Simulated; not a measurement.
# B2Be4O6F2, PBE: a self-consistent calculation at fixed positions

Program: an electronic-structure code (development build), plane waves with its own PAW datasets. The cell is strained, with displaced atoms. It was generated, and needn't be a real material.

## Input

Lengths are in Å, energies in eV and positions fractional. Keys for the starting density, mixing and convergence are left out.

```yaml
crystal:
  lattice:
    - [4.475551, 0.004186, 0.020569]
    - [-2.234151, 3.931759, -0.003636]
    - [-2.198052, 1.323566, 8.507058]
  atoms:
    - { symbol: B, position: [0.734648, 0.227718, 0.249835] }
    - { symbol: B, position: [0.208238, 0.747852, 0.752555] }
    - { symbol: Be, position: [0.436223, 0.557368, 0.316264] }
    - { symbol: Be, position: [0.065246, 0.938157, 0.186598] }
    - { symbol: Be, position: [0.560668, 0.434353, 0.679633] }
    - { symbol: Be, position: [0.908689, 0.029264, 0.816588] }
    - { symbol: O, position: [0.083599, 0.273875, 0.244071] }
    - { symbol: O, position: [0.759084, 0.55053, 0.255651] }
    - { symbol: O, position: [0.449133, 0.958998, 0.249747] }
    - { symbol: O, position: [0.959337, 0.762511, 0.75076] }
    - { symbol: O, position: [0.250963, 0.426887, 0.757456] }
    - { symbol: O, position: [0.573945, 0.088286, 0.756648] }
    - { symbol: F, position: [0.507109, 0.48796, 0.492564] }
    - { symbol: F, position: [0.02384, 0.010989, 0.997139] }
kpoints:
  mp_grid: { grid: [5, 5, 2], shift: [0.0, 0.0, 0.0] }
magnetization:
  spin_polarized: false
scf:
  occupations: { method: fermi_dirac }
  lower_state_search: "off"
hamiltonian:
  pseudopotentials: { kind: paw }
  xc: pbe
basis:
  ecutwfc: 420
```

## Result

- Free energy: -5719.9073 eV per cell, -408.5648 eV per atom (its zero depends on the PAW datasets)
- Energy extrapolated to zero smearing: -5719.9073 eV per cell
- Valence electrons: 64
- k-points at the start of the run: 26
- Spin: not polarised

Electrons near each atom are the smooth valence density's integral over a sphere (radii in Å: B 1.15, Be 1.31, O 0.95, F 0.96). The spheres may overlap, only waves up to 11 Å⁻¹ are summed, and the values aren't ionic charges.

| Atom | Electrons |
|---|---|
| B 1 | 5.33 |
| B 2 | 5.31 |
| Be 3 | 4.82 |
| Be 4 | 4.17 |
| Be 5 | 4.32 |
| Be 6 | 4.71 |
| O 7 | 5.92 |
| O 8 | 5.94 |
| O 9 | 6.08 |
| O 10 | 6.21 |
| O 11 | 5.82 |
| O 12 | 5.88 |
| F 13 | 6.83 |
| F 14 | 6.81 |

Long-wave Fourier components of the smooth valence density, as the integral over the cell of the density times exp(-iG·r), in electrons:

| h k l | d, Å | Re | Im |
|---|---|---|---|
| 0 0 1 | 8.515 | 0.59 | -0.23 |
| 0 0 2 | 4.257 | -25.2 | 1.84 |
| 0 1 0 | 3.886 | -0.32 | -2.93 |
| 1 0 0 | 3.854 | 0.30 | -1.13 |
| 1 -1 -1 | 3.839 | -0.65 | 0.20 |
| 0 1 1 | 3.763 | 8.96 | 0.80 |
| 1 -1 0 | 3.725 | 8.09 | -2.73 |
| 1 0 -1 | 3.714 | 8.71 | -2.85 |
| 0 1 -1 | 3.344 | 16.6 | -1.36 |
| 1 0 1 | 3.338 | 16.3 | -0.25 |
| 1 -1 -2 | 3.311 | 16.5 | -0.25 |
| 0 1 2 | 3.122 | 0.13 | 0.35 |
| 1 -1 1 | 3.103 | 0.45 | 1.23 |
| 1 0 -2 | 3.082 | -0.13 | 0.76 |

This state isn't known to be the ground state.
